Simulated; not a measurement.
# O4Ta4N4, r2SCAN: a self-consistent calculation at fixed positions

Program: an electronic-structure code (development build), plane waves with its own PAW datasets. The cell matches entry 1525454 of the Crystallography Open Database, at 1.016 times its volume per atom.

## Input

Lengths are in Å, energies in eV and positions fractional. Keys for the starting density, mixing and convergence are left out.

```yaml
crystal:
  lattice:
    - [4.994734, 0.0, 0.0]
    - [0.0, 5.064105, 0.0]
    - [-0.865764, 0.0, 5.140504]
  atoms:
    - { symbol: O, position: [0.065, 0.3331, 0.3439] }
    - { symbol: O, position: [0.935, 0.8331, 0.1561] }
    - { symbol: O, position: [0.935, 0.6669, 0.6561] }
    - { symbol: O, position: [0.065, 0.1669, 0.8439] }
    - { symbol: Ta, position: [0.2921, 0.044, 0.215] }
    - { symbol: Ta, position: [0.7079, 0.544, 0.285] }
    - { symbol: Ta, position: [0.7079, 0.956, 0.785] }
    - { symbol: Ta, position: [0.2921, 0.456, 0.715] }
    - { symbol: "N", position: [0.4425, 0.7529, 0.4819] }
    - { symbol: "N", position: [0.5575, 0.2529, 0.0181] }
    - { symbol: "N", position: [0.5575, 0.2471, 0.5181] }
    - { symbol: "N", position: [0.4425, 0.7471, 0.9819] }
kpoints:
  mp_grid: { grid: [4, 4, 4], shift: [0.5, 0.5, 0.5] }
magnetization:
  spin_polarized: false
scf:
  occupations: { method: fermi_dirac }
  lower_state_search: "off"
hamiltonian:
  pseudopotentials: { kind: paw }
  xc: r2scan
basis:
  ecutwfc: 500
```

## Result

- Free energy: -43606.5345 eV per cell, -3633.8779 eV per atom (its zero depends on the PAW datasets)
- Energy extrapolated to zero smearing: -43606.5345 eV per cell
- Valence electrons: 96
- k-points at the start of the run: 16
- Spin: not polarised

Electrons near each atom are the smooth valence density's integral over a sphere (radii in Å: O 0.95, Ta 1.40, N 1.02). The spheres may overlap, only waves up to 11 Å⁻¹ are summed, and the values aren't ionic charges.

| Atom | Electrons |
|---|---|
| O 1 | 5.83 |
| O 2 | 5.83 |
| O 3 | 5.83 |
| O 4 | 5.83 |
| Ta 5 | 11.55 |
| Ta 6 | 11.55 |
| Ta 7 | 11.55 |
| Ta 8 | 11.55 |
| N 9 | 5.15 |
| N 10 | 5.15 |
| N 11 | 5.15 |
| N 12 | 5.15 |

Long-wave Fourier components of the smooth valence density, as its integral over the cell times exp(-iG·r), in electrons:

| h k l | d, Å | Re | Im |
|---|---|---|---|
| 1 0 0 | 4.925 | -6.67 | 0.00 |
| 0 1 1 | 3.608 | 11.7 | 0.00 |
| 0 1 -1 | 3.608 | 11.7 | 0.00 |
| 1 1 0 | 3.531 | -9.10 | 0.00 |
| 1 -1 0 | 3.531 | 9.10 | 0.00 |
| 1 1 -1 | 3.087 | 24.4 | 0.00 |
| 1 -1 -1 | 3.087 | 24.4 | 0.00 |
| 1 1 1 | 2.761 | -15.0 | 0.00 |
| 1 -1 1 | 2.761 | -15.0 | 0.00 |
| 0 0 2 | 2.570 | -13.5 | 0.00 |
| 0 2 0 | 2.532 | -2.54 | 0.00 |
| 2 0 0 | 2.463 | 2.21 | 0.00 |
| 1 0 -2 | 2.452 | -9.83 | 0.00 |
| 0 1 2 | 2.292 | 7.13 | 0.00 |

This state isn't known to be the ground state.
